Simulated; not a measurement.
# CeSe2Rb, PBE with spin-orbit coupling: a self-consistent calculation at fixed positions

Program: an electronic-structure code (development build), plane waves with its own PAW datasets. The cell is a known structure type with other elements put in, then strained and with its atoms displaced. It was generated, and needn't be a real material.

## Input

Lengths are in Å, energies in eV and positions fractional. Keys for the starting density, mixing and convergence are left out.

```yaml
crystal:
  lattice:
    - [2.208666, 3.827795, 0.008061]
    - [-2.193783, 3.819202, 0.009319]
    - [-0.007217, -2.531011, 7.874625]
  atoms:
    - { symbol: Ce, position: [0.501056, 0.502684, 0.478521], spin: 1, spin_axis: [-0.00087, -0.306, 0.95203] }
    - { symbol: Se, position: [0.191035, 0.270184, 0.726905] }
    - { symbol: Se, position: [0.746705, 0.743617, 0.276057] }
    - { symbol: Rb, position: [0.944728, 0.004008, 0.028259] }
kpoints:
  mp_grid: { grid: [5, 5, 3], shift: [0.0, 0.0, 0.5] }
magnetization:
  noncollinear: true
  spin_orbit: true
scf:
  occupations: { method: fermi_dirac, width: 0.0599 }
hamiltonian:
  pseudopotentials: { kind: paw_fr }
  xc: pbe
basis:
  ecutwfc: 420
```

## Result

- Free energy: -20794.0749 eV per cell, -5198.5187 eV per atom (its zero depends on the PAW datasets)
- Energy extrapolated to zero smearing: -20794.0623 eV per cell
- Valence electrons: 53
- k-points at the start of the run: 75
- Spin: spinor wavefunctions
- Total spin moment of the cell: about (0.0, -0.5, 0.4) μB

Electrons near each atom are the smooth valence density's integral over a sphere (radii in Å: Ce 1.40, Se 1.40, Rb 1.40). The spheres may overlap, only waves up to 11 Å⁻¹ are summed, and the values aren't ionic charges. The spin moments are the program's own, under a smooth weight round each atom that overlaps its neighbours', so an atom can show some of a neighbour's spin and they needn't add up to the total.

| Atom | Electrons | Spin moment (x, y, z), μB |
|---|---|---|
| Ce 1 | 9.23 | 0.01, -0.41, 0.33 |
| Se 2 | 14.98 | 0.00, 0.01, -0.01 |
| Se 3 | 15.15 | 0.00, 0.01, -0.01 |
| Rb 4 | 7.50 | 0.00, 0.00, 0.00 |

Long-wave Fourier components of the smooth valence density, as its integral over the cell times exp(-iG·r), in electrons:

| h k l | d, Å | Re | Im |
|---|---|---|---|
| 0 0 1 | 7.880 | -7.02 | -2.61 |
| 0 0 2 | 3.940 | -12.8 | 0.29 |
| 1 0 0 | 3.774 | 3.06 | 2.75 |
| 1 1 -1 | 3.772 | 0.10 | 3.79 |
| 0 1 0 | 3.762 | -2.98 | 0.09 |
| 1 1 0 | 3.643 | -13.2 | -2.24 |
| 1 0 -1 | 3.635 | -13.6 | -3.26 |
| 0 1 -1 | 3.622 | -12.7 | 0.68 |
| 1 0 1 | 3.212 | 30.8 | 5.44 |
| 0 1 1 | 3.206 | 32.3 | -1.49 |
| 1 1 -2 | 3.204 | 30.4 | 5.15 |
| 1 1 1 | 2.980 | 4.83 | 0.90 |
| 1 0 -2 | 2.970 | 1.66 | 4.55 |
| 0 1 -2 | 2.962 | 7.87 | 2.39 |

This state isn't known to be the ground state. An open f shell has many self-consistent states, and a run often ends in a higher one.
